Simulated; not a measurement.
# B4Ir4Eu, a composed functional: a self-consistent calculation at fixed positions

Program: an electronic-structure code (development build), plane waves with its own PAW datasets. The cell is a crystal's, with a point defect. It was generated, and needn't be a real material.

## Input

Lengths are in Å, energies in eV and positions fractional. Keys for the starting density, mixing and convergence are left out.

```yaml
crystal:
  lattice:
    - [0.005695, 4.778936, 3.072158]
    - [-0.001529, -4.779683, 3.073319]
    - [5.445558, 0.0045, -3.069042]
  atoms:
    - { symbol: B, position: [0.752277, 0.815111, 0.296974] }
    - { symbol: B, position: [0.069319, 0.408786, 0.234697] }
    - { symbol: B, position: [0.300137, 0.217137, 0.82021] }
    - { symbol: B, position: [0.919794, 0.559893, 0.709505] }
    - { symbol: Ir, position: [0.691177, 0.493811, 0.951865] }
    - { symbol: Ir, position: [0.110066, 0.800972, 0.551164] }
    - { symbol: Ir, position: [0.20052, 0.473997, 0.983786] }
    - { symbol: Ir, position: [0.949585, 0.241151, 0.461768] }
    - { symbol: Eu, position: [0.322018, 0.116408, 0.258366] }
kpoints:
  mp_grid: { grid: [4, 4, 4], shift: [0.0, 0.5, 0.5] }
magnetization:
  spin_polarized: false
scf:
  occupations: { method: fermi_dirac }
  lower_state_search: "off"
hamiltonian:
  pseudopotentials: { kind: paw }
  xc: { exchange: { pbe: 0.23, rpbe: 0.77 }, correlation: lda }
basis:
  ecutwfc: 420
```

## Result

- Free energy: -57627.1480 eV per cell, -6403.0164 eV per atom (its zero depends on the PAW datasets)
- Energy extrapolated to zero smearing: -57626.9095 eV per cell
- Valence electrons: 97
- k-points at the start of the run: 32
- Spin: not polarised

Electrons near each atom are the smooth valence density's integral over a sphere (radii in Å: B 1.15, Ir 1.40, Eu 1.40). The spheres may overlap, only waves up to 11 Å⁻¹ are summed, and the values aren't ionic charges.

| Atom | Electrons |
|---|---|
| B 1 | 2.82 |
| B 2 | 3.09 |
| B 3 | 3.59 |
| B 4 | 3.00 |
| Ir 5 | 16.15 |
| Ir 6 | 16.14 |
| Ir 7 | 16.33 |
| Ir 8 | 16.33 |
| Eu 9 | 14.74 |

Long-wave Fourier components of the smooth valence density, as its integral over the cell times exp(-iG·r), in electrons:

| h k l | d, Å | Re | Im |
|---|---|---|---|
| 0 0 1 | 5.448 | -0.28 | -7.06 |
| 1 -1 0 | 4.779 | -0.99 | -11.5 |
| 1 0 0 | 4.673 | 20.0 | -15.9 |
| 0 1 0 | 4.671 | -14.6 | -12.6 |
| 0 1 -1 | 4.670 | -17.4 | 11.2 |
| 1 0 -1 | 4.666 | -14.8 | -1.92 |
| 1 -1 1 | 3.595 | 10.9 | -2.09 |
| 1 -1 -1 | 3.590 | 7.16 | 3.78 |
| 1 1 -1 | 3.073 | -6.71 | -7.36 |
| 1 0 1 | 2.974 | -23.4 | 4.70 |
| 0 1 1 | 2.972 | -33.1 | -12.7 |
| 0 1 -2 | 2.971 | -32.2 | 10.3 |
| 1 0 -2 | 2.969 | 23.8 | 7.51 |
| 2 -1 0 | 2.739 | -8.08 | 14.7 |

A later search on this cell and these settings reached a state 1.1 meV per atom lower, so the state above isn't the ground state.
